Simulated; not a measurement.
# S2, r2SCAN: a self-consistent calculation at fixed positions

Program: an electronic-structure code (development build), plane waves with its own PAW datasets. The system is an isolated atom, molecule or cluster in a periodic box.

## Input

Lengths are in Å, energies in eV and positions fractional. Keys for the starting density, mixing and convergence are left out.

```yaml
crystal:
  lattice:
    - [11.858229, 0.0, 0.0]
    - [0.0, 9.614741, 0.0]
    - [0.0, 0.0, 8.868747]
  atoms:
    - { symbol: S, position: [0.524177, 0.958363, 0.889228] }
    - { symbol: S, position: [0.694447, 0.053657, 0.881281] }
kpoints:
  mp_grid: { grid: [1, 1, 1], shift: [0.0, 0.0, 0.0] }
magnetization:
  spin_polarized: false
scf:
  occupations: { method: fermi_dirac, width: 0.0146 }
  lower_state_search: "off"
hamiltonian:
  pseudopotentials: { kind: paw }
  xc: r2scan
basis:
  ecutwfc: 500
```

## Result

- Free energy: -1808.6874 eV per cell, -904.3437 eV per atom (its zero depends on the PAW datasets)
- Energy extrapolated to zero smearing: -1808.6671 eV per cell
- Valence electrons: 12
- k-points at the start of the run: 1
- Spin: not polarised

Electrons near each atom are the smooth valence density's integral over a sphere (radii in Å: S 1.32). The spheres may overlap, only waves up to 11 Å⁻¹ are summed, and the values aren't ionic charges.

| Atom | Electrons |
|---|---|
| S 1 | 4.93 |
| S 2 | 4.93 |

Long-wave Fourier components of the smooth valence density, as its integral over the cell times exp(-iG·r), in electrons:

| h k l | d, Å | Re | Im |
|---|---|---|---|
| 1 0 0 | 11.858 | -7.57 | 6.21 |
| 0 1 0 | 9.615 | 10.5 | -0.40 |
| 0 0 1 | 8.869 | 8.10 | 7.12 |
| 1 1 0 | 7.468 | -5.29 | 4.68 |
| 1 -1 0 | 7.468 | -8.01 | 6.08 |
| 1 0 1 | 7.102 | -8.93 | -0.30 |
| 1 0 -1 | 7.102 | -1.41 | 8.57 |
| 0 1 1 | 6.519 | 7.38 | 6.00 |
| 0 1 -1 | 6.519 | 6.80 | -6.45 |
| 2 0 0 | 5.929 | 0.92 | -4.60 |
| 1 1 1 | 5.713 | -6.53 | 0.02 |
| 1 1 -1 | 5.713 | -0.77 | 6.14 |
| 1 -1 1 | 5.713 | -9.08 | -0.65 |
| 1 -1 -1 | 5.713 | -1.80 | 8.82 |

This state isn't known to be the ground state.
